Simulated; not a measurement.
# ZrGa2, r2SCAN: a self-consistent calculation at fixed positions

Program: an electronic-structure code (development build), plane waves with its own PAW datasets. The cell is a known structure type with other elements put in, then strained and with its atoms displaced. It was generated, and needn't be a real material.

## Input

Lengths are in Å, energies in eV and positions fractional. Keys for the starting density, mixing and convergence are left out.

```yaml
crystal:
  lattice:
    - [1.74972, 3.038356, 0.061517]
    - [-1.739835, 3.032649, 0.012039]
    - [0.079737, 0.068439, 5.448033]
  atoms:
    - { symbol: Zr, position: [0.032531, 0.981494, 0.031111] }
    - { symbol: Ga, position: [0.323495, 0.325118, 0.230148] }
    - { symbol: Ga, position: [0.683478, 0.664418, 0.738442] }
kpoints:
  mp_grid: { grid: [6, 6, 4], shift: [0.0, 0.0, 0.0] }
magnetization:
  spin_polarized: false
scf:
  occupations: { method: fermi_dirac }
  lower_state_search: "off"
hamiltonian:
  pseudopotentials: { kind: paw }
  xc: r2scan
basis:
  ecutwfc: 500
```

## Result

- Free energy: -11771.6080 eV per cell, -3923.8693 eV per atom (its zero depends on the PAW datasets)
- Energy extrapolated to zero smearing: -11771.5731 eV per cell
- Valence electrons: 38
- k-points at the start of the run: 76
- Spin: not polarised

Electrons near each atom are the smooth valence density's integral over a sphere (radii in Å: Zr 1.40, Ga 1.40). The spheres may overlap, only waves up to 11 Å⁻¹ are summed, and the values aren't ionic charges.

| Atom | Electrons |
|---|---|
| Zr 1 | 10.85 |
| Ga 2 | 12.74 |
| Ga 3 | 12.06 |

Long-wave Fourier components of the smooth valence density, as its integral over the cell times exp(-iG·r), in electrons:

| h k l | d, Å | Re | Im |
|---|---|---|---|
| 0 0 1 | 5.445 | 9.97 | -1.80 |
| 1 1 0 | 3.035 | -4.64 | -0.65 |
| 1 0 0 | 3.028 | -1.84 | -1.12 |
| 0 1 0 | 3.021 | -2.80 | 0.40 |
| 0 0 2 | 2.723 | -11.9 | -5.44 |
| 1 0 1 | 2.689 | -10.8 | -3.18 |
| 1 1 1 | 2.679 | 18.2 | 0.09 |
| 0 1 -1 | 2.656 | 19.3 | 0.55 |
| 0 1 1 | 2.628 | -9.79 | -2.31 |
| 1 1 -1 | 2.624 | -8.83 | 1.71 |
| 1 0 -1 | 2.606 | 19.7 | -1.83 |
| 1 0 2 | 2.063 | 7.99 | -1.00 |
| 1 1 2 | 2.052 | 11.8 | 0.29 |
| 0 1 -2 | 2.035 | 10.4 | 0.40 |

This state isn't known to be the ground state.
